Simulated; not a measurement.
# Pt3Dy3Mg3, r2SCAN: a self-consistent calculation at fixed positions

Program: an electronic-structure code (development build), plane waves with its own PAW datasets. The cell is a known structure type with other elements put in, at an estimated volume. It was generated, and needn't be a real material.

## Input

Lengths are in Å, energies in eV and positions fractional. Keys for the starting density, mixing and convergence are left out.

```yaml
crystal:
  lattice:
    - [7.475211, 0.0, 0.0]
    - [-3.737605, 6.473727, 0.0]
    - [0.0, 0.0, 4.097099]
  atoms:
    - { symbol: Pt, position: [0.0, 0.0, 0.0] }
    - { symbol: Dy, position: [0.41444, 0.0, 0.0] }
    - { symbol: Dy, position: [0.58556, 0.58556, 0.0] }
    - { symbol: Dy, position: [0.0, 0.41444, 0.0] }
    - { symbol: Mg, position: [0.7612, 0.0, 0.5] }
    - { symbol: Mg, position: [0.2388, 0.2388, 0.5] }
    - { symbol: Mg, position: [0.0, 0.7612, 0.5] }
    - { symbol: Pt, position: [0.6667, 0.3333, 0.5] }
    - { symbol: Pt, position: [0.3333, 0.6667, 0.5] }
kpoints:
  mp_grid: { grid: [3, 3, 5], shift: [0.0, 0.0, 0.5] }
magnetization:
  spin_polarized: false
scf:
  occupations: { method: fermi_dirac, width: 0.0607 }
  lower_state_search: standard
hamiltonian:
  pseudopotentials: { kind: paw }
  xc: r2scan
basis:
  ecutwfc: 500
```

## Result

- Free energy: -75238.4633 eV per cell, -8359.8293 eV per atom (its zero depends on the PAW datasets)
- Energy extrapolated to zero smearing: -75238.2070 eV per cell
- Valence electrons: 144
- k-points at the start of the run: 23 (the crystal's symmetry wasn't imposed)
- Spin: not polarised

Electrons near each atom are the smooth valence density's integral over a sphere (radii in Å: Pt 1.40, Dy 1.40, Mg 1.40). The spheres may overlap, only waves up to 11 Å⁻¹ are summed, and the values aren't ionic charges.

| Atom | Electrons |
|---|---|
| Pt 1 | 17.11 |
| Dy 2 | 17.80 |
| Dy 3 | 17.80 |
| Dy 4 | 17.80 |
| Mg 5 | 9.05 |
| Mg 6 | 9.06 |
| Mg 7 | 9.05 |
| Pt 8 | 17.02 |
| Pt 9 | 17.02 |

Long-wave Fourier components of the smooth valence density, as its integral over the cell times exp(-iG·r), in electrons:

| h k l | d, Å | Re | Im |
|---|---|---|---|
| 0 1 0 | 6.474 | -2.33 | 0.00 |
| 1 0 0 | 6.474 | -2.33 | 0.00 |
| 1 -1 0 | 6.474 | -2.34 | 0.00 |
| 0 0 1 | 4.097 | 7.49 | 0.00 |
| 1 1 0 | 3.738 | 14.4 | -13.1 |
| 1 -2 0 | 3.738 | 14.4 | -13.1 |
| 2 -1 0 | 3.738 | 14.4 | 13.1 |
| 0 1 1 | 3.462 | 6.12 | 0.00 |
| 0 1 -1 | 3.462 | 6.12 | 0.01 |
| 1 0 1 | 3.462 | 6.12 | 0.01 |
| 1 0 -1 | 3.462 | 6.12 | 0.00 |
| 1 -1 1 | 3.462 | 6.13 | 0.00 |
| 1 -1 -1 | 3.462 | 6.14 | 0.00 |
| 0 2 0 | 3.237 | 18.7 | 0.01 |

This state isn't known to be the ground state.
